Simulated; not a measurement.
# Er6Ge6Co4, PBE: a self-consistent calculation at fixed positions

Program: an electronic-structure code (development build), plane waves with its own PAW datasets. The cell is a known structure type with other elements put in, then strained and with its atoms displaced. It was generated, and needn't be a real material.

## Input

Lengths are in Å, energies in eV and positions fractional. Keys for the starting density, mixing and convergence are left out.

```yaml
crystal:
  lattice:
    - [4.164687, -0.022372, -0.108089]
    - [2.109581, -5.135393, -0.003372]
    - [0.35101, 0.135158, -13.953635]
  atoms:
    - { symbol: Er, position: [0.152682, 0.711566, 0.749205] }
    - { symbol: Er, position: [0.86782, 0.279275, 0.247913] }
    - { symbol: Ge, position: [0.836003, 0.303149, 0.748672] }
    - { symbol: Ge, position: [0.153987, 0.707077, 0.251282] }
    - { symbol: Ge, position: [0.108661, 0.760063, 0.958312] }
    - { symbol: Ge, position: [0.885928, 0.243164, 0.460168] }
    - { symbol: Ge, position: [0.867779, 0.24613, 0.038762] }
    - { symbol: Ge, position: [0.109619, 0.757854, 0.540452] }
    - { symbol: Er, position: [0.416948, 0.174216, 0.89271] }
    - { symbol: Er, position: [0.587943, 0.827438, 0.392348] }
    - { symbol: Er, position: [0.579606, 0.828589, 0.112135] }
    - { symbol: Er, position: [0.423068, 0.163944, 0.606508] }
    - { symbol: Co, position: [0.697582, 0.581931, 0.908077] }
    - { symbol: Co, position: [0.286504, 0.421791, 0.406389] }
    - { symbol: Co, position: [0.293938, 0.424147, 0.092591] }
    - { symbol: Co, position: [0.704843, 0.580483, 0.594673] }
kpoints:
  mp_grid: { grid: [5, 4, 2], shift: [0.0, 0.5, 0.0] }
magnetization:
  spin_polarized: false
scf:
  occupations: { method: fermi_dirac }
  lower_state_search: "off"
hamiltonian:
  pseudopotentials: { kind: paw }
  xc: pbe
basis:
  ecutwfc: 420
```

## Result

- Free energy: -118800.3032 eV per cell, -7425.0189 eV per atom (its zero depends on the PAW datasets)
- Energy extrapolated to zero smearing: -118798.6026 eV per cell
- Valence electrons: 284
- k-points at the start of the run: 20
- Spin: not polarised

Electrons near each atom are the smooth valence density's integral over a sphere (radii in Å: Er 1.40, Ge 1.40, Co 1.39). The spheres may overlap, only waves up to 11 Å⁻¹ are summed, and the values aren't ionic charges.

| Atom | Electrons |
|---|---|
| Er 1 | 20.06 |
| Er 2 | 20.06 |
| Ge 3 | 13.13 |
| Ge 4 | 13.14 |
| Ge 5 | 13.21 |
| Ge 6 | 13.17 |
| Ge 7 | 13.24 |
| Ge 8 | 13.18 |
| Er 9 | 20.09 |
| Er 10 | 20.07 |
| Er 11 | 20.09 |
| Er 12 | 20.06 |
| Co 13 | 16.81 |
| Co 14 | 16.77 |
| Co 15 | 16.80 |
| Co 16 | 16.79 |

Long-wave Fourier components of the smooth valence density, as its integral over the cell times exp(-iG·r), in electrons:

| h k l | d, Å | Re | Im |
|---|---|---|---|
| 0 0 1 | 13.938 | -0.29 | -0.29 |
| 0 0 2 | 6.969 | 20.7 | -0.71 |
| 0 1 0 | 5.123 | -30.9 | 1.03 |
| 0 1 -1 | 4.840 | -0.92 | 0.52 |
| 0 1 1 | 4.778 | -1.35 | -2.15 |
| 0 0 3 | 4.646 | -0.42 | 1.49 |
| 0 1 -2 | 4.168 | 2.81 | -0.57 |
| 0 1 2 | 4.089 | 3.18 | -1.63 |
| 1 1 0 | 3.870 | -2.99 | 0.26 |
| 1 0 0 | 3.840 | -8.28 | 0.72 |
| 1 1 1 | 3.768 | -5.96 | 2.03 |
| 1 0 1 | 3.755 | 3.69 | -2.30 |
| 1 1 -1 | 3.691 | 10.9 | -1.35 |
| 1 0 -1 | 3.651 | -6.89 | 2.42 |

This state isn't known to be the ground state.
